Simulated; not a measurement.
# Ba2S6Ta2, PBE: a self-consistent calculation at fixed positions

Program: an electronic-structure code (development build), plane waves with its own PAW datasets. The cell is strained, with displaced atoms. It was generated, and needn't be a real material.

## Input

Lengths are in Å, energies in eV and positions fractional. Keys for the starting density, mixing and convergence are left out.

```yaml
crystal:
  lattice:
    - [6.901263, 0.023724, -0.020153]
    - [-3.430086, 5.940812, 0.023101]
    - [-0.016909, 0.012618, 5.754761]
  atoms:
    - { symbol: Ba, position: [0.338257, 0.660371, 0.752218] }
    - { symbol: Ba, position: [0.676522, 0.345841, 0.24611] }
    - { symbol: S, position: [0.170988, 0.336616, 0.250679] }
    - { symbol: S, position: [0.835231, 0.177111, 0.756378] }
    - { symbol: S, position: [0.662179, 0.827396, 0.253432] }
    - { symbol: S, position: [0.831337, 0.656123, 0.766001] }
    - { symbol: S, position: [0.168251, 0.832341, 0.252194] }
    - { symbol: S, position: [0.342029, 0.176668, 0.752993] }
    - { symbol: Ta, position: [0.020214, 0.00643, 0.012261] }
    - { symbol: Ta, position: [0.013326, 0.003062, 0.498566] }
kpoints:
  mp_grid: { grid: [3, 3, 3], shift: [0.5, 0.5, 0.0] }
magnetization:
  spin_polarized: false
scf:
  occupations: { method: fermi_dirac }
  lower_state_search: "off"
hamiltonian:
  pseudopotentials: { kind: paw }
  xc: pbe
basis:
  ecutwfc: 420
```

## Result

- Free energy: -37190.8925 eV per cell, -3719.0893 eV per atom (its zero depends on the PAW datasets)
- Energy extrapolated to zero smearing: -37190.8579 eV per cell
- Valence electrons: 82
- k-points at the start of the run: 14
- Spin: not polarised

Electrons near each atom are the smooth valence density's integral over a sphere (radii in Å: Ba 1.40, S 1.32, Ta 1.40). The spheres may overlap, only waves up to 11 Å⁻¹ are summed, and the values aren't ionic charges.

| Atom | Electrons |
|---|---|
| Ba 1 | 7.30 |
| Ba 2 | 7.30 |
| S 3 | 5.50 |
| S 4 | 5.38 |
| S 5 | 5.40 |
| S 6 | 5.40 |
| S 7 | 5.53 |
| S 8 | 5.48 |
| Ta 9 | 11.37 |
| Ta 10 | 11.30 |

Long-wave Fourier components of the smooth valence density, as its integral over the cell times exp(-iG·r), in electrons:

| h k l | d, Å | Re | Im |
|---|---|---|---|
| 1 0 0 | 5.988 | 18.6 | -1.83 |
| 1 -1 0 | 5.953 | 19.1 | -1.62 |
| 0 1 0 | 5.952 | 17.1 | -0.79 |
| 0 0 1 | 5.755 | 0.83 | -0.88 |
| 1 0 -1 | 4.155 | -2.03 | 1.24 |
| 1 -1 -1 | 4.152 | 2.45 | 0.32 |
| 0 1 1 | 4.146 | -1.84 | -1.27 |
| 1 0 1 | 4.143 | 2.21 | -1.04 |
| 0 1 -1 | 4.128 | 1.19 | 0.84 |
| 1 -1 1 | 4.122 | -2.46 | -1.47 |
| 2 -1 0 | 3.450 | 16.7 | -3.62 |
| 1 1 0 | 3.450 | 16.8 | -2.84 |
| 1 -2 0 | 3.430 | 16.9 | -0.66 |
| 2 0 0 | 2.994 | 1.46 | -2.35 |

This state isn't known to be the ground state.
